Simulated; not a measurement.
# Au2Yb2Sb2, a composed functional: a self-consistent calculation at fixed positions

Program: an electronic-structure code (development build), plane waves with its own PAW datasets. The cell is a crystal's, with a point defect. It was generated, and needn't be a real material.

## Input

Lengths are in Å, energies in eV and positions fractional. Keys for the starting density, mixing and convergence are left out.

```yaml
crystal:
  lattice:
    - [4.7164, -0.103939, 0.162924]
    - [-2.448214, 4.165857, 0.107248]
    - [0.271537, 0.363168, 7.683369]
  atoms:
    - { symbol: Au, position: [0.325032, 0.635757, 0.038989] }
    - { symbol: Yb, position: [0.66388, 0.340118, 0.565035] }
    - { symbol: Yb, position: [0.031487, 0.027481, 0.289643] }
    - { symbol: Au, position: [0.998933, 0.999786, 0.762632] }
    - { symbol: Sb, position: [0.307646, 0.675101, 0.46104] }
    - { symbol: Sb, position: [0.615746, 0.326858, 0.019168] }
kpoints:
  mp_grid: { grid: [5, 5, 3], shift: [0.0, 0.5, 0.0] }
magnetization:
  spin_polarized: false
scf:
  occupations: { method: gaussian, width: 0.0451 }
  lower_state_search: standard
hamiltonian:
  pseudopotentials: { kind: paw }
  xc: { exchange: r2scan, correlation: pbesol }
basis:
  ecutwfc: 500
```

## Result

- Free energy: -67008.8561 eV per cell, -11168.1427 eV per atom (its zero depends on the PAW datasets)
- Energy extrapolated to zero smearing: -67008.8529 eV per cell
- Valence electrons: 116
- k-points at the start of the run: 38
- Spin: not polarised

Electrons near each atom are the smooth valence density's integral over a sphere (radii in Å: Au 1.40, Yb 1.40, Sb 1.40). The spheres may overlap, only waves up to 11 Å⁻¹ are summed, and the values aren't ionic charges.

| Atom | Electrons |
|---|---|
| Au 1 | 17.93 |
| Yb 2 | 22.18 |
| Yb 3 | 22.09 |
| Au 4 | 17.76 |
| Sb 5 | 13.46 |
| Sb 6 | 13.20 |

Long-wave Fourier components of the smooth valence density, as the integral over the cell of the density times exp(-iG·r), in electrons:

| h k l | d, Å | Re | Im |
|---|---|---|---|
| 0 0 1 | 7.644 | -7.29 | -4.39 |
| 1 -1 0 | 4.168 | 9.58 | -6.46 |
| 0 1 0 | 4.097 | 3.38 | -8.30 |
| 1 0 0 | 3.996 | 4.68 | -3.30 |
| 0 0 2 | 3.822 | 14.5 | -6.59 |
| 0 1 1 | 3.763 | 3.38 | 3.10 |
| 1 0 1 | 3.710 | -19.3 | -13.1 |
| 1 -1 1 | 3.684 | 13.1 | 6.00 |
| 1 -1 -1 | 3.635 | -6.22 | 14.0 |
| 0 1 -1 | 3.476 | -9.62 | 10.5 |
| 1 0 -1 | 3.393 | 9.12 | -4.68 |
| 0 1 2 | 2.938 | -55.7 | 18.6 |
| 1 0 2 | 2.925 | -32.6 | 19.7 |
| 1 -1 2 | 2.840 | -50.9 | 11.5 |

This state isn't known to be the ground state.
